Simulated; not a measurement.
# MgFe, a composed functional: a self-consistent calculation at fixed positions

Program: an electronic-structure code (development build), plane waves with its own PAW datasets. The cell is a known structure type with other elements put in, then strained and with its atoms displaced. It was generated, and needn't be a real material.

## Input

Lengths are in Å, energies in eV and positions fractional. Keys for the starting density, mixing and convergence are left out.

```yaml
crystal:
  lattice:
    - [2.996316, 0.028871, -0.018165]
    - [0.028871, 2.973585, 0.002883]
    - [-0.018165, 0.002883, 3.023212]
  atoms:
    - { symbol: Mg, position: [0.934038, 0.018593, 0.97816] }
    - { symbol: Fe, position: [0.534429, 0.487425, 0.452838] }
kpoints:
  mp_grid: { grid: [6, 6, 6], shift: [0.0, 0.5, 0.5] }
magnetization:
  spin_polarized: false
scf:
  occupations: { method: fermi_dirac }
  lower_state_search: "off"
hamiltonian:
  pseudopotentials: { kind: paw }
  xc: { exchange: { rpbe: 0.11, pbe: 0.89 }, correlation: lda }
basis:
  ecutwfc: 420
```

## Result

- Free energy: -6443.6882 eV per cell, -3221.8441 eV per atom (its zero depends on the PAW datasets)
- Energy extrapolated to zero smearing: -6443.6040 eV per cell
- Valence electrons: 26
- k-points at the start of the run: 108
- Spin: not polarised

Electrons near each atom are the smooth valence density's integral over a sphere (radii in Å: Mg 1.40, Fe 1.40). The spheres may overlap, only waves up to 11 Å⁻¹ are summed, and the values aren't ionic charges.

| Atom | Electrons |
|---|---|
| Mg 1 | 9.55 |
| Fe 2 | 15.72 |

Long-wave Fourier components of the smooth valence density, as its integral over the cell times exp(-iG·r), in electrons:

| h k l | d, Å | Re | Im |
|---|---|---|---|
| 0 0 1 | 3.023 | -3.95 | -2.41 |
| 1 0 0 | 2.996 | -4.69 | 5.40 |
| 0 1 0 | 2.973 | -4.35 | -1.75 |
| 1 0 -1 | 2.141 | 13.6 | -2.77 |
| 1 1 0 | 2.131 | 14.6 | 0.52 |
| 0 1 1 | 2.122 | 14.2 | 3.39 |
| 0 1 -1 | 2.118 | 14.4 | -3.41 |
| 1 0 1 | 2.115 | 13.9 | 3.82 |
| 1 -1 0 | 2.090 | 13.5 | 0.43 |
| 1 1 -1 | 1.748 | -1.46 | 3.89 |
| 1 1 1 | 1.736 | -2.43 | 1.04 |
| 1 -1 -1 | 1.727 | -1.18 | 5.99 |
| 1 -1 1 | 1.711 | -3.07 | 3.17 |
| 0 0 2 | 1.512 | 9.45 | 4.63 |

This state isn't known to be the ground state.
